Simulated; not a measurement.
# P4Cd4NbNi2, r2SCAN: a self-consistent calculation at fixed positions

Program: an electronic-structure code (development build), plane waves with its own PAW datasets. The cell is a stack of two films. It was generated, and needn't be a real material.

## Input

Lengths are in Å, energies in eV and positions fractional. Keys for the starting density, mixing and convergence are left out.

```yaml
crystal:
  lattice:
    - [3.004949, 0.046433, -0.018832]
    - [-0.054169, -3.534257, 0.102511]
    - [-0.122903, -0.573469, 19.865885]
  atoms:
    - { symbol: P, position: [0.349834, 0.653683, 0.15103] }
    - { symbol: P, position: [0.281616, 0.642854, 0.342269] }
    - { symbol: P, position: [0.289146, 0.627966, 0.543868] }
    - { symbol: P, position: [0.236115, 0.632103, 0.719895] }
    - { symbol: Cd, position: [0.779327, 0.132424, 0.039239] }
    - { symbol: Cd, position: [0.774404, 0.223327, 0.243433] }
    - { symbol: Cd, position: [0.775834, 0.128188, 0.438084] }
    - { symbol: Cd, position: [0.773951, 0.150165, 0.619772] }
    - { symbol: Nb, position: [0.574178, 0.204514, 0.89415] }
    - { symbol: Ni, position: [0.1195, 0.67103, 0.84362] }
    - { symbol: Ni, position: [0.080683, 0.649927, 0.946621] }
kpoints:
  mp_grid: { grid: [6, 5, 1], shift: [0.5, 0.5, 0.0] }
magnetization:
  spin_polarized: false
scf:
  occupations: { method: fermi_dirac }
  lower_state_search: "off"
hamiltonian:
  pseudopotentials: { kind: paw }
  xc: r2scan
basis:
  ecutwfc: 500
```

## Result

- Free energy: -52358.6573 eV per cell, -4759.8779 eV per atom (its zero depends on the PAW datasets)
- Energy extrapolated to zero smearing: -52358.5724 eV per cell
- Valence electrons: 149
- k-points at the start of the run: 15
- Spin: not polarised

Electrons near each atom are the smooth valence density's integral over a sphere (radii in Å: P 1.39, Cd 1.40, Nb 1.40, Ni 1.38). The spheres may overlap, only waves up to 11 Å⁻¹ are summed, and the values aren't ionic charges.

| Atom | Electrons |
|---|---|
| P 1 | 4.16 |
| P 2 | 4.17 |
| P 3 | 4.30 |
| P 4 | 4.05 |
| Cd 5 | 18.69 |
| Cd 6 | 18.64 |
| Cd 7 | 18.58 |
| Cd 8 | 18.71 |
| Nb 9 | 11.57 |
| Ni 10 | 18.20 |
| Ni 11 | 18.21 |

Long-wave Fourier components of the smooth valence density, as its integral over the cell times exp(-iG·r), in electrons:

| h k l | d, Å | Re | Im |
|---|---|---|---|
| 0 0 1 | 19.840 | 18.7 | 8.13 |
| 0 0 2 | 9.920 | 18.9 | 18.3 |
| 0 0 3 | 6.613 | 3.01 | 28.5 |
| 0 0 4 | 4.960 | -8.02 | 11.2 |
| 0 0 5 | 3.968 | 16.3 | -45.1 |
| 0 1 0 | 3.529 | 11.9 | -23.9 |
| 0 1 1 | 3.509 | -36.3 | 8.08 |
| 0 1 -1 | 3.440 | 7.52 | 27.4 |
| 0 1 2 | 3.387 | -9.43 | -16.8 |
| 0 0 6 | 3.307 | -20.4 | 4.85 |
| 0 1 -2 | 3.266 | 31.7 | 12.2 |
| 0 1 3 | 3.190 | 10.9 | -25.0 |
| 0 1 -3 | 3.041 | 8.20 | -0.12 |
| 1 0 0 | 3.004 | 22.9 | 33.5 |

This state isn't known to be the ground state.
